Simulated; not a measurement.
# Si2NdCo2, PBE with spin-orbit coupling: a self-consistent calculation at fixed positions

Program: an electronic-structure code (development build), plane waves with its own PAW datasets. The cell is strained, with displaced atoms. It was generated, and needn't be a real material.

## Input

Lengths are in Å, energies in eV and positions fractional. Keys for the starting density, mixing and convergence are left out.

```yaml
crystal:
  lattice:
    - [0.014369, 3.85896, 0.004524]
    - [3.866401, 0.014369, -0.007656]
    - [1.949964, 1.931004, -4.857469]
  atoms:
    - { symbol: Si, position: [0.376701, 0.402931, 0.221456] }
    - { symbol: Si, position: [0.622759, 0.628217, 0.754744] }
    - { symbol: Nd, position: [0.019736, 0.979375, 0.001119], spin: 3, spin_axis: [0.00372, 0.99999, 0.00117] }
    - { symbol: Co, position: [0.750982, 0.254554, 0.513743], spin: 3, spin_axis: [0.00372, 0.99999, 0.00117] }
    - { symbol: Co, position: [0.254259, 0.714832, 0.502423], spin: 3, spin_axis: [0.00372, 0.99999, 0.00117] }
kpoints:
  mp_grid: { grid: [5, 5, 4], shift: [0.5, 0.0, 0.5] }
magnetization:
  noncollinear: true
  spin_orbit: true
scf:
  occupations: { method: fermi_dirac, width: 0.0418 }
hamiltonian:
  pseudopotentials: { kind: paw_fr }
  xc: pbe
basis:
  ecutwfc: 420
```

## Result

- Free energy: -18865.5361 eV per cell, -3773.1072 eV per atom (its zero depends on the PAW datasets)
- Energy extrapolated to zero smearing: -18865.5235 eV per cell
- Valence electrons: 56
- k-points at the start of the run: 100
- Spin: spinor wavefunctions
- Total spin moment of the cell: about (1.8, -2.5, -0.2) μB

Electrons near each atom are the smooth valence density's integral over a sphere (radii in Å: Si 1.40, Nd 1.40, Co 1.39). The spheres may overlap, only waves up to 11 Å⁻¹ are summed, and the values aren't ionic charges. The spin moments are the program's own, under a smooth weight round each atom that overlaps its neighbours', so an atom can show some of a neighbour's spin and they needn't add up to the total.

| Atom | Electrons | Spin moment (x, y, z), μB |
|---|---|---|
| Si 1 | 3.91 | 0.01, -0.01, 0.00 |
| Si 2 | 4.06 | 0.01, -0.01, 0.00 |
| Nd 3 | 11.75 | 1.60, -2.19, -0.18 |
| Co 4 | 17.10 | 0.01, -0.02, 0.01 |
| Co 5 | 17.11 | 0.01, -0.02, 0.01 |

Long-wave Fourier components of the smooth valence density, as its integral over the cell times exp(-iG·r), in electrons:

| h k l | d, Å | Re | Im |
|---|---|---|---|
| 0 0 1 | 4.856 | -19.3 | 1.51 |
| 0 1 1 | 3.597 | 9.97 | 1.26 |
| 1 0 0 | 3.589 | 5.30 | -1.01 |
| 0 1 0 | 3.587 | 2.02 | 0.99 |
| 1 0 1 | 3.583 | 4.70 | -1.23 |
| 1 1 1 | 2.741 | -16.3 | -0.74 |
| 1 -1 0 | 2.721 | -16.5 | 1.44 |
| 0 1 2 | 2.487 | 1.16 | 0.62 |
| 1 0 -1 | 2.483 | 6.61 | -0.58 |
| 0 1 -1 | 2.477 | 7.44 | 0.86 |
| 1 0 2 | 2.477 | 6.81 | -0.76 |
| 0 0 2 | 2.428 | 25.7 | -2.48 |
| 1 1 2 | 2.389 | 26.2 | -0.50 |
| 1 1 0 | 2.386 | 26.4 | 1.75 |

This state isn't known to be the ground state. An open f shell has many self-consistent states, and a run often ends in a higher one.
